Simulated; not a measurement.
# Tl3ClSe3, r2SCAN: a self-consistent calculation at fixed positions

Program: an electronic-structure code (development build), plane waves with its own PAW datasets. The cell is a slab in vacuum. It was generated, and needn't be a real material.

## Input

Lengths are in Å, energies in eV and positions fractional. Keys for the starting density, mixing and convergence are left out.

```yaml
crystal:
  lattice:
    - [6.211793, 0.0, 0.0]
    - [-1.703581, 5.972037, 0.0]
    - [0.0, 0.0, 17.73136415]
  atoms:
    - { symbol: Tl, position: [0.527277, 0.904186, 0.41250054] }
    - { symbol: Tl, position: [0.9245, 0.562703, 0.39729247] }
    - { symbol: Tl, position: [0.715774, 0.723564, 0.60270754] }
    - { symbol: Cl, position: [0.159492, 0.161231, 0.53576659] }
    - { symbol: Se, position: [0.836074, 0.166672, 0.53309287] }
    - { symbol: Se, position: [0.217945, 0.835862, 0.54481402] }
    - { symbol: Se, position: [0.322872, 0.362543, 0.41110817] }
kpoints:
  mp_grid: { grid: [3, 3, 1], shift: [0.5, 0.5, 0.0] }
magnetization:
  spin_polarized: false
scf:
  occupations: { method: fermi_dirac }
hamiltonian:
  pseudopotentials: { kind: paw }
  xc: r2scan
basis:
  ecutwfc: 500
```

## Result

- Free energy: -51891.6134 eV per cell, -7413.0876 eV per atom (its zero depends on the PAW datasets)
- Energy extrapolated to zero smearing: -51891.5826 eV per cell
- Valence electrons: 94
- k-points at the start of the run: 5
- Spin: not polarised

Electrons near each atom are the smooth valence density's integral over a sphere (radii in Å: Tl 1.40, Cl 1.28, Se 1.40). The spheres may overlap, only waves up to 11 Å⁻¹ are summed, and the values aren't ionic charges.

| Atom | Electrons |
|---|---|
| Tl 1 | 11.19 |
| Tl 2 | 11.14 |
| Tl 3 | 11.15 |
| Cl 4 | 6.53 |
| Se 5 | 15.26 |
| Se 6 | 15.06 |
| Se 7 | 14.86 |

Long-wave Fourier components of the smooth valence density, as its integral over the cell times exp(-iG·r), in electrons:

| h k l | d, Å | Re | Im |
|---|---|---|---|
| 0 0 1 | 17.731 | -81.9 | -5.92 |
| 0 0 2 | 8.866 | 51.2 | 7.37 |
| 1 0 0 | 5.973 | 3.52 | -2.42 |
| 0 1 0 | 5.972 | 5.30 | 4.80 |
| 0 0 3 | 5.910 | -15.4 | -2.47 |
| 1 0 1 | 5.661 | -11.0 | 8.19 |
| 1 0 -1 | 5.661 | 2.51 | -1.47 |
| 0 1 1 | 5.660 | -13.4 | 6.87 |
| 0 1 -1 | 5.660 | -0.92 | -11.8 |
| 1 -1 0 | 4.958 | -1.71 | 6.07 |
| 1 0 2 | 4.954 | 16.3 | -14.5 |
| 1 0 -2 | 4.954 | -4.16 | 4.03 |
| 0 1 2 | 4.953 | 21.2 | -18.8 |
| 0 1 -2 | 4.953 | 1.81 | 12.6 |

This state isn't known to be the ground state.
